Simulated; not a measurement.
# Ba4Ge2Ga2N2, a composed functional: a self-consistent calculation at fixed positions

Program: an electronic-structure code (development build), plane waves with its own PAW datasets. The cell is strained, with displaced atoms. It was generated, and needn't be a real material.

## Input

Lengths are in Å, energies in eV and positions fractional. Keys for the starting density, mixing and convergence are left out.

```yaml
crystal:
  lattice:
    - [7.242306, -0.074217, -0.01176]
    - [-0.043103, 4.117827, -0.005623]
    - [-3.023867, 0.01907, 8.902206]
  atoms:
    - { symbol: Ba, position: [0.818154, 0.274908, 0.040517] }
    - { symbol: Ba, position: [0.226019, 0.772924, 0.960984] }
    - { symbol: Ba, position: [0.791617, 0.211543, 0.606663] }
    - { symbol: Ba, position: [0.195797, 0.749226, 0.39002] }
    - { symbol: Ge, position: [0.33661, 0.280618, 0.699116] }
    - { symbol: Ge, position: [0.646426, 0.741723, 0.319642] }
    - { symbol: Ga, position: [0.452894, 0.250177, 0.24347] }
    - { symbol: Ga, position: [0.503878, 0.733151, 0.731016] }
    - { symbol: "N", position: [0.209594, 0.265698, 0.192503] }
    - { symbol: "N", position: [0.833048, 0.771076, 0.85074] }
kpoints:
  mp_grid: { grid: [2, 3, 1], shift: [0, 0, 0] }
magnetization:
  spin_polarized: false
scf:
  occupations: { method: fermi_dirac }
hamiltonian:
  pseudopotentials: { kind: paw }
  xc: { exchange: pbe, correlation: pbe, exx: { coeff: 0.139 } }
basis:
  ecutwfc: 420
```

## Result

The hybrid ran on the mesh above. Its free energy and density were then corrected to a 3×5×2 mesh, by adding the change that a PBE run showed between the two meshes.

- Free energy: -40736.1731 eV per cell, -4073.6173 eV per atom (its zero depends on the PAW datasets)
- Valence electrons: 104
- k-points at the start of the run: 4
- Spin: not polarised

Electrons near each atom are the smooth valence density's integral over a sphere (radii in Å: Ba 1.40, Ge 1.40, Ga 1.40, N 1.02). The spheres may overlap, only waves up to 11 Å⁻¹ are summed, and the values aren't ionic charges.

| Atom | Electrons |
|---|---|
| Ba 1 | 7.40 |
| Ba 2 | 7.37 |
| Ba 3 | 7.38 |
| Ba 4 | 7.39 |
| Ge 5 | 13.15 |
| Ge 6 | 13.01 |
| Ga 7 | 12.97 |
| Ga 8 | 12.24 |
| N 9 | 4.95 |
| N 10 | 4.61 |

Long-wave Fourier components of the smooth valence density, as its integral over the cell times exp(-iG·r), in electrons:

| h k l | d, Å | Re | Im |
|---|---|---|---|
| 0 0 1 | 8.897 | -2.90 | -0.38 |
| 1 0 0 | 6.853 | -25.3 | -4.75 |
| 1 0 -1 | 6.547 | 6.22 | -1.28 |
| 1 0 1 | 4.739 | 11.4 | -0.49 |
| 0 0 2 | 4.449 | -30.1 | -0.13 |
| 1 0 -2 | 4.444 | 36.0 | 4.24 |
| 0 1 0 | 4.117 | -2.57 | 0.32 |
| 0 1 -1 | 3.740 | 3.65 | -1.30 |
| 0 1 1 | 3.733 | -3.11 | -2.59 |
| 2 0 -1 | 3.613 | 17.5 | 4.89 |
| 1 -1 0 | 3.562 | 13.6 | 3.19 |
| 1 -1 -1 | 3.513 | 3.82 | -3.69 |
| 1 1 0 | 3.498 | -8.33 | 0.68 |
| 1 1 -1 | 3.458 | -0.22 | -4.81 |

This state isn't known to be the ground state.
